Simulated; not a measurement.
# Th2Te2O2, PBE: a self-consistent calculation at fixed positions

Program: an electronic-structure code (development build), plane waves with its own PAW datasets. The cell matches entry 4329801 of the Crystallography Open Database, at 1.024 times its volume per atom.

## Input

Lengths are in Å, energies in eV and positions fractional. Keys for the starting density, mixing and convergence are left out.

```yaml
crystal:
  lattice:
    - [4.149405, 0.0, 0.0]
    - [0.0, 4.149405, 0.0]
    - [0.0, 0.0, 7.587607]
  atoms:
    - { symbol: Th, position: [0.25, 0.25, 0.17116] }
    - { symbol: Th, position: [0.75, 0.75, 0.82884] }
    - { symbol: Te, position: [0.25, 0.25, 0.63421] }
    - { symbol: Te, position: [0.75, 0.75, 0.36579] }
    - { symbol: O, position: [0.75, 0.25, 0.0] }
    - { symbol: O, position: [0.25, 0.75, 0.0] }
kpoints:
  mp_grid: { grid: [4, 4, 3], shift: [0.0, 0.0, 0.5] }
magnetization:
  spin_polarized: false
scf:
  occupations: { method: fermi_dirac }
  lower_state_search: "off"
hamiltonian:
  pseudopotentials: { kind: paw }
  xc: pbe
basis:
  ecutwfc: 420
```

## Result

- Free energy: -41572.8173 eV per cell, -6928.8029 eV per atom (its zero depends on the PAW datasets)
- Energy extrapolated to zero smearing: -41572.8120 eV per cell
- Valence electrons: 68
- k-points at the start of the run: 12
- Spin: not polarised

Electrons near each atom are the smooth valence density's integral over a sphere (radii in Å: Th 1.40, Te 1.40, O 0.95). The spheres may overlap, only waves up to 11 Å⁻¹ are summed, and the values aren't ionic charges.

| Atom | Electrons |
|---|---|
| Th 1 | 8.51 |
| Th 2 | 8.51 |
| Te 3 | 14.24 |
| Te 4 | 14.24 |
| O 5 | 5.70 |
| O 6 | 5.70 |

Long-wave Fourier components of the smooth valence density, as its integral over the cell times exp(-iG·r), in electrons:

| h k l | d, Å | Re | Im |
|---|---|---|---|
| 0 0 1 | 7.588 | 1.39 | 0.00 |
| 0 0 2 | 3.794 | 1.17 | 0.00 |
| 0 1 1 | 3.641 | 7.05 | 0.00 |
| 0 1 -1 | 3.641 | -7.05 | 0.00 |
| 1 0 1 | 3.641 | 7.05 | 0.00 |
| 1 0 -1 | 3.641 | -7.05 | 0.00 |
| 1 1 0 | 2.934 | -16.8 | 0.00 |
| 1 -1 0 | 2.934 | 16.8 | 0.00 |
| 0 1 2 | 2.800 | -23.1 | 0.00 |
| 0 1 -2 | 2.800 | 23.1 | 0.00 |
| 1 0 2 | 2.800 | -23.1 | 0.00 |
| 1 0 -2 | 2.800 | 23.1 | 0.00 |
| 1 1 1 | 2.737 | 17.0 | 0.00 |
| 1 1 -1 | 2.737 | 17.0 | 0.00 |

This state isn't known to be the ground state.
